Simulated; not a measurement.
# NbLa, a composed functional: a self-consistent calculation at fixed positions

Program: an electronic-structure code (development build), plane waves with its own PAW datasets. The cell is a known structure type with other elements put in, then strained and with its atoms displaced. It was generated, and needn't be a real material.

## Input

Lengths are in Å, energies in eV and positions fractional. Keys for the starting density, mixing and convergence are left out.

```yaml
crystal:
  lattice:
    - [3.582609, -0.003813, 0.020458]
    - [-0.003813, 3.593276, -0.028913]
    - [0.020458, -0.028913, 3.624879]
  atoms:
    - { symbol: Nb, position: [0.98654, 0.982948, 0.981465], spin: 1.0 }
    - { symbol: La, position: [0.524077, 0.529566, 0.478887], spin: 0.0 }
kpoints:
  mp_grid: { grid: [5, 5, 5], shift: [0, 0, 0] }
magnetization:
  spin_polarized: true
scf:
  occupations: { method: fermi_dirac, width: 0.0211 }
hamiltonian:
  pseudopotentials: { kind: paw }
  xc:
    exchange: pbe
    correlation: pbe
    exx: { coeff: 0.201, omega: 0.318 }
basis:
  ecutwfc: 420
```

## Result

- Free energy: -10805.8696 eV per cell, -5402.9348 eV per atom (its zero depends on the PAW datasets)
- Energy extrapolated to zero smearing: -10805.8685 eV per cell
- Valence electrons: 24
- k-points at the start of the run: 63
- Spin: collinear
- Total spin moment of the cell: about 1.4 μB

Electrons near each atom are the smooth valence density's integral over a sphere (radii in Å: Nb 1.40, La 1.40). The spheres may overlap, only waves up to 11 Å⁻¹ are summed, and the values aren't ionic charges. The spin moments are the program's own, from other spheres that don't overlap.

| Atom | Electrons | Spin moment, μB |
|---|---|---|
| Nb 1 | 11.36 | 0.90 |
| La 2 | 8.52 | 0.14 |

Long-wave Fourier components of the smooth valence density, as its integral over the cell times exp(-iG·r), in electrons:

| h k l | d, Å | Re | Im |
|---|---|---|---|
| 0 0 1 | 3.624 | 2.81 | 0.24 |
| 0 1 0 | 3.593 | 2.87 | 1.84 |
| 1 0 0 | 3.582 | 2.85 | 1.47 |
| 0 1 -1 | 2.572 | 8.34 | -0.95 |
| 1 0 1 | 2.562 | 8.31 | 1.06 |
| 1 -1 0 | 2.539 | 8.30 | -0.03 |
| 1 1 0 | 2.534 | 8.00 | 0.12 |
| 1 0 -1 | 2.534 | 8.13 | -0.95 |
| 0 1 1 | 2.531 | 8.09 | 1.06 |
| 1 -1 1 | 2.099 | 2.38 | 0.10 |
| 1 1 -1 | 2.080 | 2.51 | 1.04 |
| 1 1 1 | 2.074 | 2.19 | 1.53 |
| 1 -1 -1 | 2.061 | 2.31 | -0.39 |
| 0 0 2 | 1.812 | 3.73 | 0.91 |

This state isn't known to be the ground state.
